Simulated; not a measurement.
# P8Zr4, a composed functional: a self-consistent calculation at fixed positions

Program: an electronic-structure code (development build), plane waves with its own PAW datasets. The cell is a crystal's, with a point defect. It was generated, and needn't be a real material.

## Input

Lengths are in Å, energies in eV and positions fractional. Keys for the starting density, mixing and convergence are left out.

```yaml
crystal:
  lattice:
    - [6.790132, 0.006859, 0.105276]
    - [0.003676, 3.677163, 0.009578]
    - [0.126102, 0.021408, 8.217816]
  atoms:
    - { symbol: P, position: [0.772598, 0.250994, 0.616796] }
    - { symbol: P, position: [0.748591, 0.756781, 0.118658] }
    - { symbol: P, position: [0.252343, 0.264551, 0.871695] }
    - { symbol: P, position: [0.241684, 0.733496, 0.402138] }
    - { symbol: Zr, position: [0.126508, 0.240089, 0.543822] }
    - { symbol: P, position: [0.374536, 0.786428, 0.042535] }
    - { symbol: P, position: [0.619171, 0.241397, 0.956207] }
    - { symbol: P, position: [0.863928, 0.747113, 0.464291] }
    - { symbol: P, position: [0.022382, 0.27579, 0.160223] }
    - { symbol: Zr, position: [0.469349, 0.739183, 0.667155] }
    - { symbol: Zr, position: [0.54108, 0.256017, 0.327643] }
    - { symbol: Zr, position: [0.965792, 0.733114, 0.831248] }
kpoints:
  mp_grid: { grid: [3, 5, 3], shift: [0.0, 0.0, 0.5] }
magnetization:
  spin_polarized: false
scf:
  occupations: { method: fermi_dirac, width: 0.0249 }
  lower_state_search: "off"
hamiltonian:
  pseudopotentials: { kind: paw }
  xc: { exchange: { pbe: 0.85, rpw86: 0.15 }, correlation: pbe }
total_charge: -2
basis:
  ecutwfc: 420
```

## Result

- Free energy: -22795.7901 eV per cell, -1899.6492 eV per atom (its zero depends on the PAW datasets)
- Energy extrapolated to zero smearing: -22795.7810 eV per cell
- Valence electrons: 90
- k-points at the start of the run: 23
- Spin: not polarised

Electrons near each atom are the smooth valence density's integral over a sphere (radii in Å: P 1.39, Zr 1.40). The spheres may overlap, only waves up to 11 Å⁻¹ are summed, and the values aren't ionic charges.

| Atom | Electrons |
|---|---|
| P 1 | 5.12 |
| P 2 | 4.76 |
| P 3 | 4.87 |
| P 4 | 5.19 |
| Zr 5 | 10.83 |
| P 6 | 4.61 |
| P 7 | 4.69 |
| P 8 | 4.91 |
| P 9 | 4.27 |
| Zr 10 | 10.18 |
| Zr 11 | 10.08 |
| Zr 12 | 10.16 |

Long-wave Fourier components of the smooth valence density, as its integral over the cell times exp(-iG·r), in electrons:

| h k l | d, Å | Re | Im |
|---|---|---|---|
| 0 0 1 | 8.215 | -9.65 | 8.12 |
| 1 0 0 | 6.788 | -1.16 | -2.25 |
| 1 0 1 | 5.314 | 4.04 | 11.0 |
| 1 0 -1 | 5.155 | -2.13 | -1.61 |
| 0 0 2 | 4.107 | 1.94 | 0.82 |
| 0 1 0 | 3.677 | -1.26 | -0.17 |
| 1 0 2 | 3.563 | 5.57 | -2.22 |
| 1 0 -2 | 3.467 | 5.40 | -5.86 |
| 2 0 0 | 3.394 | 11.1 | -2.76 |
| 0 1 1 | 3.363 | -9.74 | 5.53 |
| 0 1 -1 | 3.350 | 10.1 | 6.67 |
| 1 1 0 | 3.236 | -2.66 | 0.64 |
| 1 -1 0 | 3.231 | 1.68 | -0.93 |
| 2 0 1 | 3.171 | -5.77 | 8.69 |

This state isn't known to be the ground state.
